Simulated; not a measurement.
# Pb3Li8, a composed functional: a self-consistent calculation at fixed positions

Program: an electronic-structure code (development build), plane waves with its own PAW datasets. The cell is strained, with displaced atoms. It was generated, and needn't be a real material.

## Input

Lengths are in Å, energies in eV and positions fractional. Keys for the starting density, mixing and convergence are left out.

```yaml
crystal:
  lattice:
    - [4.834427, 0.031714, 0.003868]
    - [-2.389749, 4.164375, -0.016236]
    - [-2.399371, 1.340466, 10.776122]
  atoms:
    - { symbol: Pb, position: [0.005695, 0.035328, 0.986504] }
    - { symbol: Li, position: [0.379177, 0.821932, 0.81096] }
    - { symbol: Li, position: [0.700689, 0.317, 0.182795] }
    - { symbol: Li, position: [0.335113, 0.614374, 0.094813] }
    - { symbol: Li, position: [0.63189, 0.364212, 0.905495] }
    - { symbol: Li, position: [0.056264, 0.882869, 0.273215] }
    - { symbol: Li, position: [0.840033, 0.028299, 0.728503] }
    - { symbol: Pb, position: [0.485353, 0.565481, 0.36245] }
    - { symbol: Pb, position: [0.500651, 0.429787, 0.656046] }
    - { symbol: Li, position: [0.125967, 0.761801, 0.556734] }
    - { symbol: Li, position: [0.8318, 0.132822, 0.492461] }
kpoints:
  mp_grid: { grid: [4, 4, 2], shift: [0.5, 0.5, 0.5] }
magnetization:
  spin_polarized: false
scf:
  occupations: { method: methfessel_paxton, width: 0.0684 }
  lower_state_search: "off"
hamiltonian:
  pseudopotentials: { kind: paw }
  xc: { exchange: rpbe, correlation: lda }
basis:
  ecutwfc: 420
```

## Result

- Free energy: -37722.6453 eV per cell, -3429.3314 eV per atom (its zero depends on the PAW datasets)
- Energy extrapolated to zero smearing: -37722.6449 eV per cell
- Valence electrons: 66
- k-points at the start of the run: 16
- Spin: not polarised

Electrons near each atom are the smooth valence density's integral over a sphere (radii in Å: Pb 1.40, Li 1.40). The spheres may overlap, only waves up to 11 Å⁻¹ are summed, and the values aren't ionic charges.

| Atom | Electrons |
|---|---|
| Pb 1 | 12.14 |
| Li 2 | 2.60 |
| Li 3 | 2.47 |
| Li 4 | 2.60 |
| Li 5 | 2.70 |
| Li 6 | 2.62 |
| Li 7 | 2.78 |
| Pb 8 | 12.12 |
| Pb 9 | 12.19 |
| Li 10 | 2.59 |
| Li 11 | 2.56 |

Long-wave Fourier components of the smooth valence density, as its integral over the cell times exp(-iG·r), in electrons:

| h k l | d, Å | Re | Im |
|---|---|---|---|
| 0 0 1 | 10.783 | -2.12 | 2.96 |
| 0 0 2 | 5.391 | 3.13 | 1.17 |
| 1 0 0 | 4.173 | -8.83 | 0.55 |
| 0 1 0 | 4.149 | -5.91 | -1.05 |
| 1 -1 -1 | 4.125 | -5.16 | -0.43 |
| 1 0 -1 | 4.075 | 17.0 | 1.08 |
| 0 1 1 | 4.040 | 21.3 | -0.58 |
| 1 -1 0 | 4.035 | 22.4 | 2.12 |
| 1 0 1 | 3.730 | 13.2 | -1.60 |
| 0 1 -1 | 3.724 | 9.17 | -5.53 |
| 1 -1 -2 | 3.693 | 9.42 | 0.91 |
| 0 0 3 | 3.594 | 19.2 | 0.58 |
| 1 0 -2 | 3.531 | 13.4 | -0.42 |
| 1 -1 1 | 3.507 | 2.60 | 0.73 |

This state isn't known to be the ground state.
